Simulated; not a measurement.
# V2Cl4, r2SCAN: a self-consistent calculation at fixed positions

Program: an electronic-structure code (development build), plane waves with its own PAW datasets. The cell is a known structure type with other elements put in, at an estimated volume. It was generated, and needn't be a real material.

## Input

Lengths are in Å, energies in eV and positions fractional. Keys for the starting density, mixing and convergence are left out.

```yaml
crystal:
  lattice:
    - [6.00036423, 0.0, 0.0]
    - [0.0, 6.00036423, 0.0]
    - [0.0, 0.0, 3.94434949]
  atoms:
    - { symbol: V, position: [0.0, 0.0, 0.0], spin: 3.0 }
    - { symbol: V, position: [0.5, 0.5, 0.5], spin: 3.0 }
    - { symbol: Cl, position: [0.304, 0.304, 0.0] }
    - { symbol: Cl, position: [0.696, 0.696, 0.0] }
    - { symbol: Cl, position: [0.804, 0.196, 0.5] }
    - { symbol: Cl, position: [0.196, 0.804, 0.5] }
kpoints:
  mp_grid: { grid: [3, 3, 5], shift: [0.5, 0.5, 0.0] }
magnetization:
  spin_polarized: true
scf:
  occupations: { method: gaussian, width: 0.0541 }
hamiltonian:
  pseudopotentials: { kind: paw }
  xc: r2scan
basis:
  ecutwfc: 500
```

## Result

- Free energy: -10177.9570 eV per cell, -1696.3262 eV per atom (its zero depends on the PAW datasets)
- Energy extrapolated to zero smearing: -10177.9570 eV per cell
- Valence electrons: 54
- k-points at the start of the run: 9
- Spin: collinear
- Total spin moment of the cell: about 6.0 μB

Electrons near each atom are the smooth valence density's integral over a sphere (radii in Å: V 1.40, Cl 1.28). The spheres may overlap, only waves up to 11 Å⁻¹ are summed, and the values aren't ionic charges. The spin moments are the program's own, from other spheres that don't overlap.

| Atom | Electrons | Spin moment, μB |
|---|---|---|
| V 1 | 11.71 | 2.58 |
| V 2 | 11.71 | 2.58 |
| Cl 3 | 6.26 | 0.00 |
| Cl 4 | 6.26 | 0.00 |
| Cl 5 | 6.26 | 0.00 |
| Cl 6 | 6.26 | 0.00 |

Long-wave Fourier components of the smooth valence density, as the integral over the cell of the density times exp(-iG·r), in electrons:

| h k l | d, Å | Re | Im |
|---|---|---|---|
| 1 1 0 | 4.243 | 22.1 | 0.00 |
| 1 -1 0 | 4.243 | 22.1 | 0.00 |
| 0 1 1 | 3.296 | 12.3 | 0.00 |
| 0 1 -1 | 3.296 | 12.3 | 0.00 |
| 1 0 1 | 3.296 | 12.3 | 0.00 |
| 1 0 -1 | 3.296 | 12.3 | 0.00 |
| 0 2 0 | 3.000 | 5.85 | 0.00 |
| 2 0 0 | 3.000 | 5.85 | 0.00 |
| 1 1 1 | 2.889 | -11.8 | 0.00 |
| 1 1 -1 | 2.889 | -11.8 | 0.00 |
| 1 -1 1 | 2.889 | 11.8 | 0.00 |
| 1 -1 -1 | 2.889 | 11.8 | 0.00 |
| 1 2 0 | 2.683 | 6.97 | 0.00 |
| 1 -2 0 | 2.683 | -6.97 | 0.00 |

This state isn't known to be the ground state.
